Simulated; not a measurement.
# Be4Cu4H, PBE: a self-consistent calculation at fixed positions

Program: an electronic-structure code (development build), plane waves with its own PAW datasets. The cell is a crystal's, with a point defect. It was generated, and needn't be a real material.

## Input

Lengths are in Å, energies in eV and positions fractional. Keys for the starting density, mixing and convergence are left out.

```yaml
crystal:
  lattice:
    - [5.44229, 2.708585, 0.012259]
    - [-0.006724, 5.430618, 0.006484]
    - [0.004508, 0.003242, 2.72266]
  atoms:
    - { symbol: Be, position: [0.019354, 0.988722, 0.016616] }
    - { symbol: Be, position: [0.006734, 0.512328, 0.047501] }
    - { symbol: Be, position: [0.539359, 0.212201, 0.025882] }
    - { symbol: Be, position: [0.494647, 0.755825, 0.985013] }
    - { symbol: Cu, position: [0.223792, 0.11722, 0.50481] }
    - { symbol: Cu, position: [0.243617, 0.634023, 0.530073] }
    - { symbol: Cu, position: [0.753492, 0.37244, 0.488028] }
    - { symbol: Cu, position: [0.744397, 0.884118, 0.501637] }
    - { symbol: H, position: [0.98598, 0.985189, 0.551643] }
kpoints:
  mp_grid: { grid: [4, 4, 7], shift: [0.0, 0.5, 0.5] }
magnetization:
  spin_polarized: false
scf:
  occupations: { method: fermi_dirac }
  lower_state_search: "off"
hamiltonian:
  pseudopotentials: { kind: paw }
  xc: pbe
basis:
  ecutwfc: 420
```

## Result

- Free energy: -26886.3859 eV per cell, -2987.3762 eV per atom (its zero depends on the PAW datasets)
- Energy extrapolated to zero smearing: -26886.3500 eV per cell
- Valence electrons: 85
- k-points at the start of the run: 56
- Spin: not polarised

Electrons near each atom are the smooth valence density's integral over a sphere (radii in Å: Be 1.31, Cu 1.40, H 0.66). The spheres may overlap, only waves up to 11 Å⁻¹ are summed, and the values aren't ionic charges.

| Atom | Electrons |
|---|---|
| Be 1 | 2.97 |
| Be 2 | 2.13 |
| Be 3 | 2.17 |
| Be 4 | 2.11 |
| Cu 5 | 19.04 |
| Cu 6 | 19.00 |
| Cu 7 | 18.98 |
| Cu 8 | 19.11 |
| H 9 | 0.83 |

Long-wave Fourier components of the smooth valence density, as the integral over the cell of the density times exp(-iG·r), in electrons:

| h k l | d, Å | Re | Im |
|---|---|---|---|
| 1 0 0 | 5.446 | 4.19 | 0.37 |
| 0 1 0 | 4.865 | 3.31 | 0.67 |
| 1 1 0 | 4.855 | 4.04 | -2.06 |
| 1 -1 0 | 3.022 | -0.93 | 1.45 |
| 2 1 0 | 3.015 | -1.98 | -4.56 |
| 2 0 0 | 2.723 | -52.4 | -6.31 |
| 0 0 1 | 2.723 | -54.0 | 2.09 |
| 1 2 0 | 2.715 | -52.5 | -1.46 |
| 1 0 1 | 2.438 | 0.78 | -0.19 |
| 0 2 0 | 2.432 | 1.50 | 0.03 |
| 1 0 -1 | 2.432 | -6.59 | -0.63 |
| 2 2 0 | 2.428 | -5.17 | -1.09 |
| 1 1 1 | 2.378 | -4.76 | 2.77 |
| 0 1 1 | 2.377 | -4.55 | -0.43 |

This state isn't known to be the ground state.
